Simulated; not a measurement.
# Ag7O8N, PBE: a self-consistent calculation at fixed positions

Program: an electronic-structure code (development build), plane waves with its own PAW datasets. The cell matches entry 1509963 of the Crystallography Open Database, at 0.976 times its volume per atom.

## Input

Lengths are in Å, energies in eV and positions fractional. Keys for the starting density, mixing and convergence are left out.

```yaml
crystal:
  lattice:
    - [0.0, 4.894295, 4.894295]
    - [4.894295, 0.0, 4.894295]
    - [4.894295, 4.894295, 0.0]
  atoms:
    - { symbol: Ag, position: [0.5, 0.5, 0.5] }
    - { symbol: O, position: [0.375, 0.375, 0.375] }
    - { symbol: O, position: [0.125, 0.625, 0.625] }
    - { symbol: O, position: [0.375, 0.375, 0.875] }
    - { symbol: O, position: [0.625, 0.125, 0.625] }
    - { symbol: O, position: [0.875, 0.375, 0.375] }
    - { symbol: O, position: [0.625, 0.625, 0.625] }
    - { symbol: O, position: [0.375, 0.875, 0.375] }
    - { symbol: O, position: [0.625, 0.625, 0.125] }
    - { symbol: "N", position: [0.0, 0.0, 0.0] }
    - { symbol: Ag, position: [0.75, 0.75, 0.25] }
    - { symbol: Ag, position: [0.25, 0.25, 0.75] }
    - { symbol: Ag, position: [0.25, 0.75, 0.75] }
    - { symbol: Ag, position: [0.75, 0.25, 0.25] }
    - { symbol: Ag, position: [0.75, 0.25, 0.75] }
    - { symbol: Ag, position: [0.25, 0.75, 0.25] }
kpoints:
  mp_grid: { grid: [3, 3, 3], shift: [0.0, 0.0, 0.0] }
magnetization:
  spin_polarized: false
scf:
  occupations: { method: fermi_dirac }
  lower_state_search: "off"
hamiltonian:
  pseudopotentials: { kind: paw }
  xc: pbe
basis:
  ecutwfc: 420
```

## Result

- Free energy: -58018.6991 eV per cell, -3626.1687 eV per atom (its zero depends on the PAW datasets)
- Energy extrapolated to zero smearing: -58018.4420 eV per cell
- Valence electrons: 186
- k-points at the start of the run: 4
- Spin: not polarised

Electrons near each atom are the smooth valence density's integral over a sphere (radii in Å: Ag 1.40, O 0.95, N 1.02). The spheres may overlap, only waves up to 11 Å⁻¹ are summed, and the values aren't ionic charges.

| Atom | Electrons |
|---|---|
| Ag 1 | 19.30 |
| O 2 | 5.54 |
| O 3 | 5.54 |
| O 4 | 5.54 |
| O 5 | 5.54 |
| O 6 | 5.54 |
| O 7 | 5.54 |
| O 8 | 5.54 |
| O 9 | 5.54 |
| N 10 | 4.40 |
| Ag 11 | 18.28 |
| Ag 12 | 18.28 |
| Ag 13 | 18.28 |
| Ag 14 | 18.28 |
| Ag 15 | 18.28 |
| Ag 16 | 18.28 |

Long-wave Fourier components of the smooth valence density, as its integral over the cell times exp(-iG·r), in electrons:

| h k l | d, Å | Re | Im |
|---|---|---|---|
| 0 0 1 | 5.651 | -27.7 | 0.00 |
| 0 1 0 | 5.651 | -27.7 | 0.00 |
| 1 0 0 | 5.651 | -27.7 | 0.00 |
| 1 1 1 | 5.651 | -27.7 | 0.00 |
| 0 1 1 | 4.894 | 51.9 | 0.00 |
| 1 0 1 | 4.894 | 51.9 | 0.00 |
| 1 1 0 | 4.894 | 51.9 | 0.00 |
| 1 2 1 | 3.461 | -10.0 | 0.00 |
| 2 1 1 | 3.461 | -10.0 | 0.00 |
| 0 1 -1 | 3.461 | -10.0 | 0.00 |
| 1 0 -1 | 3.461 | -10.0 | 0.00 |
| 1 1 2 | 3.461 | -10.0 | 0.00 |
| 1 -1 0 | 3.461 | -10.0 | 0.00 |
| 0 1 2 | 2.951 | 3.26 | 0.00 |

This state isn't known to be the ground state.
